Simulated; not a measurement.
# Cu8Cd2Ho2, LDA: a self-consistent calculation at fixed positions

Program: an electronic-structure code (development build), plane waves with its own PAW datasets. The cell is a slab in vacuum. It was generated, and needn't be a real material.

## Input

Lengths are in Å, energies in eV and positions fractional. Keys for the starting density, mixing and convergence are left out.

```yaml
crystal:
  lattice:
    - [5.054578, 0.0, 0.0]
    - [-2.672248, -4.511601, 0.0]
    - [0.0, 0.0, 23.91714022]
  atoms:
    - { symbol: Cu, position: [0.671487, 0.884712, 0.46658725] }
    - { symbol: Cu, position: [0.990427, 0.553752, 0.6434668] }
    - { symbol: Cu, position: [0.488535, 0.542813, 0.37432536] }
    - { symbol: Cu, position: [0.815182, 0.205572, 0.55602075] }
    - { symbol: Cu, position: [0.140893, 0.365251, 0.46714701] }
    - { symbol: Cu, position: [0.466379, 0.041863, 0.64460634] }
    - { symbol: Cu, position: [0.640507, 0.364237, 0.46630868] }
    - { symbol: Cu, position: [0.962286, 0.01943, 0.64302718] }
    - { symbol: Cd, position: [0.12917, 0.839461, 0.39866487] }
    - { symbol: Cd, position: [0.47173, 0.519052, 0.58182626] }
    - { symbol: Ho, position: [0.810521, 0.193793, 0.35539366] }
    - { symbol: Ho, position: [0.153784, 0.871831, 0.52980174] }
kpoints:
  mp_grid: { grid: [4, 4, 1], shift: [0.5, 0.5, 0.0] }
magnetization:
  spin_polarized: false
scf:
  occupations: { method: gaussian, width: 0.0484 }
  lower_state_search: "off"
hamiltonian:
  pseudopotentials: { kind: paw }
  xc: lda
efield:
  axis: 3
  dipole_correction: true
basis:
  ecutwfc: 420
```

## Result

- Free energy: -90873.0562 eV per cell, -7572.7547 eV per atom (its zero depends on the PAW datasets)
- Energy extrapolated to zero smearing: -90872.9597 eV per cell
- Valence electrons: 234
- k-points at the start of the run: 8
- Spin: not polarised

Electrons near each atom are the smooth valence density's integral over a sphere (radii in Å: Cu 1.40, Cd 1.40, Ho 1.40). The spheres may overlap, only waves up to 11 Å⁻¹ are summed, and the values aren't ionic charges.

| Atom | Electrons |
|---|---|
| Cu 1 | 18.57 |
| Cu 2 | 18.38 |
| Cu 3 | 18.37 |
| Cu 4 | 18.58 |
| Cu 5 | 18.59 |
| Cu 6 | 18.42 |
| Cu 7 | 18.59 |
| Cu 8 | 18.41 |
| Cd 9 | 18.81 |
| Cd 10 | 18.75 |
| Ho 11 | 18.95 |
| Ho 12 | 19.02 |

Long-wave Fourier components of the smooth valence density, as its integral over the cell times exp(-iG·r), in electrons:

| h k l | d, Å | Re | Im |
|---|---|---|---|
| 0 0 1 | 23.917 | -188 | 11.3 |
| 0 0 2 | 11.959 | 81.8 | -10.8 |
| 0 0 3 | 7.972 | 16.4 | -2.60 |
| 0 0 4 | 5.979 | -52.5 | 18.6 |
| 0 0 5 | 4.783 | 23.4 | -24.3 |
| 0 1 0 | 4.512 | 5.68 | -14.0 |
| 1 -1 0 | 4.470 | -11.9 | 7.77 |
| 0 1 1 | 4.433 | -2.62 | 23.7 |
| 0 1 -1 | 4.433 | -1.14 | -1.71 |
| 1 -1 1 | 4.394 | 16.7 | -15.6 |
| 1 -1 -1 | 4.394 | -3.31 | 1.81 |
| 1 0 0 | 4.349 | 9.29 | 16.9 |
| 1 0 1 | 4.279 | -0.37 | -1.67 |
| 1 0 -1 | 4.279 | -10.1 | -23.5 |

This state isn't known to be the ground state.
